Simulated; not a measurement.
# Li4Sn2Ag2, a composed functional: a self-consistent calculation at fixed positions

Program: an electronic-structure code (development build), plane waves with its own PAW datasets. The cell is a slab in vacuum. It was generated, and needn't be a real material.

## Input

Lengths are in Å, energies in eV and positions fractional. Keys for the starting density, mixing and convergence are left out.

```yaml
crystal:
  lattice:
    - [4.839364, 0.0, 0.0]
    - [-2.294993, 4.064891, 0.0]
    - [0.0, 0.0, 23.74269103]
  atoms:
    - { symbol: Li, position: [0.723098, 0.308095, 0.35800491] }
    - { symbol: Li, position: [0.470457, 0.653966, 0.51440706] }
    - { symbol: Li, position: [0.074692, 0.956076, 0.43747018] }
    - { symbol: Li, position: [0.805486, 0.309515, 0.60417129] }
    - { symbol: Sn, position: [0.406547, 0.642837, 0.39634664] }
    - { symbol: Sn, position: [0.141349, 0.000447, 0.55980072] }
    - { symbol: Ag, position: [0.776849, 0.312121, 0.4788242] }
    - { symbol: Ag, position: [0.488737, 0.671112, 0.64199509] }
kpoints:
  mp_grid: { grid: [4, 5, 1], shift: [0.0, 0.0, 0.0] }
magnetization:
  spin_polarized: false
scf:
  occupations: { method: fermi_dirac }
  lower_state_search: "off"
hamiltonian:
  pseudopotentials: { kind: paw }
  xc: { exchange: r2scan, correlation: pbe }
efield:
  axis: 3
  dipole_correction: true
  amplitude: -0.105
basis:
  ecutwfc: 500
```

## Result

- Free energy: -28103.7864 eV per cell, -3512.9733 eV per atom (its zero depends on the PAW datasets)
- Energy extrapolated to zero smearing: -28103.7287 eV per cell
- Valence electrons: 78
- k-points at the start of the run: 11
- Spin: not polarised

Electrons near each atom are the smooth valence density's integral over a sphere (radii in Å: Li 1.40, Sn 1.40, Ag 1.40). The spheres may overlap, only waves up to 11 Å⁻¹ are summed, and the values aren't ionic charges.

| Atom | Electrons |
|---|---|
| Li 1 | 2.48 |
| Li 2 | 2.70 |
| Li 3 | 2.66 |
| Li 4 | 2.58 |
| Sn 5 | 12.17 |
| Sn 6 | 12.12 |
| Ag 7 | 17.94 |
| Ag 8 | 17.88 |

Long-wave Fourier components of the smooth valence density, as its integral over the cell times exp(-iG·r), in electrons:

| h k l | d, Å | Re | Im |
|---|---|---|---|
| 0 0 1 | 23.743 | -64.4 | 7.51 |
| 0 0 2 | 11.871 | 32.3 | -7.85 |
| 0 0 3 | 7.914 | -1.44 | 0.21 |
| 0 0 4 | 5.936 | -12.5 | 9.20 |
| 0 0 5 | 4.748 | 7.51 | -12.8 |
| 1 0 0 | 4.214 | -14.6 | 2.86 |
| 1 0 1 | 4.149 | 10.1 | -8.53 |
| 1 0 -1 | 4.149 | 5.46 | 0.90 |
| 1 -1 0 | 4.102 | -2.58 | 12.1 |
| 0 1 0 | 4.065 | -9.69 | 5.72 |
| 1 -1 1 | 4.042 | 0.90 | 2.17 |
| 1 -1 -1 | 4.042 | 8.00 | -14.1 |
| 0 1 1 | 4.007 | -1.35 | 1.65 |
| 0 1 -1 | 4.007 | 13.6 | -2.28 |

This state isn't known to be the ground state.
